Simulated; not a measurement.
# K4F4, PBEsol: a self-consistent calculation at fixed positions

Program: an electronic-structure code (development build), plane waves with its own PAW datasets. The cell is strained, with displaced atoms. It was generated, and needn't be a real material.

## Input

Lengths are in Å, energies in eV and positions fractional. Keys for the starting density, mixing and convergence are left out.

```yaml
crystal:
  lattice:
    - [-2.68536, 0.017752, 2.70645]
    - [2.72089, -5.300624, 2.706477]
    - [2.65648, 5.271718, 2.713073]
  atoms:
    - { symbol: K, position: [0.022653, 0.014311, 0.007373] }
    - { symbol: K, position: [0.016581, 0.603625, 0.49679] }
    - { symbol: K, position: [0.429094, 0.064957, 0.528728] }
    - { symbol: K, position: [0.493955, 0.482889, 0.989544] }
    - { symbol: F, position: [0.040925, 0.264958, 0.759174] }
    - { symbol: F, position: [0.969609, 0.76246, 0.263103] }
    - { symbol: F, position: [0.549433, 0.286654, 0.27228] }
    - { symbol: F, position: [0.439959, 0.76757, 0.727115] }
kpoints:
  mp_grid: { grid: [5, 3, 3], shift: [0.0, 0.5, 0.0] }
magnetization:
  spin_polarized: false
scf:
  occupations: { method: fermi_dirac, width: 0.0119 }
  lower_state_search: "off"
hamiltonian:
  pseudopotentials: { kind: paw }
  xc: pbesol
basis:
  ecutwfc: 420
```

## Result

- Free energy: -9275.2372 eV per cell, -1159.4046 eV per atom (its zero depends on the PAW datasets)
- Energy extrapolated to zero smearing: -9275.2372 eV per cell
- Valence electrons: 64
- k-points at the start of the run: 23
- Spin: not polarised

Electrons near each atom are the smooth valence density's integral over a sphere (radii in Å: K 1.40, F 0.96). The spheres may overlap, only waves up to 11 Å⁻¹ are summed, and the values aren't ionic charges.

| Atom | Electrons |
|---|---|
| K 1 | 7.86 |
| K 2 | 8.08 |
| K 3 | 7.95 |
| K 4 | 7.88 |
| F 5 | 6.71 |
| F 6 | 6.70 |
| F 7 | 6.67 |
| F 8 | 6.69 |

Long-wave Fourier components of the smooth valence density, as its integral over the cell times exp(-iG·r), in electrons:

| h k l | d, Å | Re | Im |
|---|---|---|---|
| 0 1 0 | 6.212 | -0.03 | 0.25 |
| 0 0 1 | 6.167 | -2.08 | 1.32 |
| 0 1 -1 | 5.286 | -1.56 | -5.52 |
| 0 1 1 | 3.817 | 0.16 | -1.99 |
| 1 0 0 | 3.812 | 0.93 | -5.12 |
| 1 0 1 | 3.260 | 7.67 | 0.24 |
| 1 1 0 | 3.251 | 3.12 | 2.75 |
| 1 -1 0 | 3.248 | 1.88 | -8.11 |
| 1 0 -1 | 3.226 | -6.08 | 3.27 |
| 0 2 -1 | 3.209 | 5.51 | 8.38 |
| 0 1 -2 | 3.190 | -0.97 | 3.76 |
| 1 -1 1 | 3.106 | -2.30 | 3.61 |
| 0 2 0 | 3.106 | -6.59 | -2.96 |
| 0 0 2 | 3.083 | -1.69 | 0.11 |

This state isn't known to be the ground state.
